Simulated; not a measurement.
# SrGaH5SiMgK2, a composed functional: a self-consistent calculation at fixed positions

Program: an electronic-structure code (development build), plane waves with its own PAW datasets. The cell is a stack of two films. It was generated, and needn't be a real material.

## Input

Lengths are in Å, energies in eV and positions fractional. Keys for the starting density, mixing and convergence are left out.

```yaml
crystal:
  lattice:
    - [6.999589, 0.002848, -0.003561]
    - [1.232185, -3.976106, -0.021543]
    - [-0.003711, 0.038595, 7.356418]
  atoms:
    - { symbol: Sr, position: [0.578887, 0.724895, 0.241002] }
    - { symbol: Ga, position: [0.148179, 0.433379, 0.322735] }
    - { symbol: H, position: [0.542075, 0.233804, 0.080421] }
    - { symbol: Si, position: [0.082264, 0.94642, 0.15328] }
    - { symbol: Mg, position: [0.579433, 0.632459, 0.920846] }
    - { symbol: K, position: [0.780152, 0.013895, 0.548878] }
    - { symbol: K, position: [0.234462, 0.294983, 0.706601] }
    - { symbol: H, position: [0.178988, 0.866221, 0.443447] }
    - { symbol: H, position: [0.895078, 0.459115, 0.822038] }
    - { symbol: H, position: [0.525844, 0.661702, 0.625905] }
    - { symbol: H, position: [0.609147, 0.082826, 0.894126] }
kpoints:
  mp_grid: { grid: [3, 5, 3], shift: [0.5, 0.5, 0.5] }
magnetization:
  spin_polarized: false
scf:
  occupations: { method: fermi_dirac }
  lower_state_search: "off"
hamiltonian:
  pseudopotentials: { kind: paw }
  xc:
    exchange: { pbe: { weight: 1.0, kappa: 1.114, mu: 0.1186 } }
    correlation: { pbe: { weight: 1.0, beta: 0.0655 } }
basis:
  ecutwfc: 420
```

## Result

- Free energy: -12846.4427 eV per cell, -1167.8584 eV per atom (its zero depends on the PAW datasets)
- Energy extrapolated to zero smearing: -12846.3721 eV per cell
- Valence electrons: 60
- k-points at the start of the run: 23
- Spin: not polarised

Electrons near each atom are the smooth valence density's integral over a sphere (radii in Å: Sr 1.40, Ga 1.40, H 0.66, Si 1.40, Mg 1.40, K 1.40). The spheres may overlap, only waves up to 11 Å⁻¹ are summed, and the values aren't ionic charges.

| Atom | Electrons |
|---|---|
| Sr 1 | 8.13 |
| Ga 2 | 12.02 |
| H 3 | 0.60 |
| Si 4 | 2.97 |
| Mg 5 | 9.02 |
| K 6 | 7.87 |
| K 7 | 7.88 |
| H 8 | 0.53 |
| H 9 | 0.56 |
| H 10 | 0.58 |
| H 11 | 0.60 |

Long-wave Fourier components of the smooth valence density, as its integral over the cell times exp(-iG·r), in electrons:

| h k l | d, Å | Re | Im |
|---|---|---|---|
| 0 0 1 | 7.356 | -4.08 | -6.18 |
| 1 0 0 | 6.687 | -4.55 | -2.22 |
| 1 0 1 | 4.953 | -14.9 | -0.24 |
| 1 0 -1 | 4.943 | -6.36 | 8.12 |
| 0 1 0 | 3.976 | -9.51 | 1.46 |
| 1 1 0 | 3.972 | -11.4 | -1.62 |
| 0 0 2 | 3.678 | -7.82 | 5.97 |
| 0 1 -1 | 3.514 | -9.23 | 2.34 |
| 1 1 -1 | 3.509 | 3.98 | -16.1 |
| 0 1 1 | 3.483 | 0.00 | 11.7 |
| 1 1 1 | 3.482 | 5.79 | -9.42 |
| 2 0 0 | 3.343 | -4.37 | -20.9 |
| 1 0 2 | 3.226 | -0.34 | 11.9 |
| 1 0 -2 | 3.220 | -6.02 | 13.0 |

This state isn't known to be the ground state.
